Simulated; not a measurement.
# K3Cl6Sc, r2SCAN: a self-consistent calculation at fixed positions

Program: an electronic-structure code (development build), plane waves with its own PAW datasets. The cell is a known structure type with other elements put in, at an estimated volume. It was generated, and needn't be a real material.

## Input

Lengths are in Å, energies in eV and positions fractional. Keys for the starting density, mixing and convergence are left out.

```yaml
crystal:
  lattice:
    - [0.0, 5.388487, 5.388487]
    - [5.388487, 0.0, 5.388487]
    - [5.388487, 5.388487, 0.0]
  atoms:
    - { symbol: K, position: [0.25, 0.25, 0.25] }
    - { symbol: K, position: [0.75, 0.75, 0.75] }
    - { symbol: K, position: [0.5, 0.5, 0.5] }
    - { symbol: Cl, position: [0.238, 0.762, 0.762] }
    - { symbol: Cl, position: [0.762, 0.238, 0.762] }
    - { symbol: Cl, position: [0.762, 0.238, 0.238] }
    - { symbol: Cl, position: [0.238, 0.762, 0.238] }
    - { symbol: Cl, position: [0.762, 0.762, 0.238] }
    - { symbol: Cl, position: [0.238, 0.238, 0.762] }
    - { symbol: Sc, position: [0.0, 0.0, 0.0] }
kpoints:
  mp_grid: { grid: [3, 3, 3], shift: [0.0, 0.0, 0.0] }
magnetization:
  spin_polarized: false
scf:
  occupations: { method: fermi_dirac }
  lower_state_search: "off"
hamiltonian:
  pseudopotentials: { kind: paw }
  xc: r2scan
basis:
  ecutwfc: 500
```

## Result

- Free energy: -13291.9250 eV per cell, -1329.1925 eV per atom (its zero depends on the PAW datasets)
- Energy extrapolated to zero smearing: -13291.9250 eV per cell
- Valence electrons: 80
- k-points at the start of the run: 4
- Spin: not polarised

Electrons near each atom are the smooth valence density's integral over a sphere (radii in Å: K 1.40, Cl 1.28, Sc 1.40). The spheres may overlap, only waves up to 11 Å⁻¹ are summed, and the values aren't ionic charges.

| Atom | Electrons |
|---|---|
| K 1 | 7.75 |
| K 2 | 7.75 |
| K 3 | 7.95 |
| Cl 4 | 6.24 |
| Cl 5 | 6.24 |
| Cl 6 | 6.24 |
| Cl 7 | 6.24 |
| Cl 8 | 6.24 |
| Cl 9 | 6.24 |
| Sc 10 | 9.33 |

Long-wave Fourier components of the smooth valence density, as its integral over the cell times exp(-iG·r), in electrons:

| h k l | d, Å | Re | Im |
|---|---|---|---|
| 0 0 1 | 6.222 | 4.33 | 0.00 |
| 0 1 0 | 6.222 | 4.33 | 0.00 |
| 1 0 0 | 6.222 | 4.33 | 0.00 |
| 1 1 1 | 6.222 | 4.33 | 0.00 |
| 0 1 1 | 5.388 | 13.4 | 0.00 |
| 1 0 1 | 5.388 | 13.4 | 0.00 |
| 1 1 0 | 5.388 | 13.4 | 0.00 |
| 1 2 1 | 3.810 | 16.2 | 0.00 |
| 2 1 1 | 3.810 | 16.2 | 0.00 |
| 0 1 -1 | 3.810 | 16.2 | 0.00 |
| 1 0 -1 | 3.810 | 16.2 | 0.00 |
| 1 1 2 | 3.810 | 16.2 | 0.00 |
| 1 -1 0 | 3.810 | 16.2 | 0.00 |
| 0 1 2 | 3.249 | 0.54 | 0.00 |

This state isn't known to be the ground state.
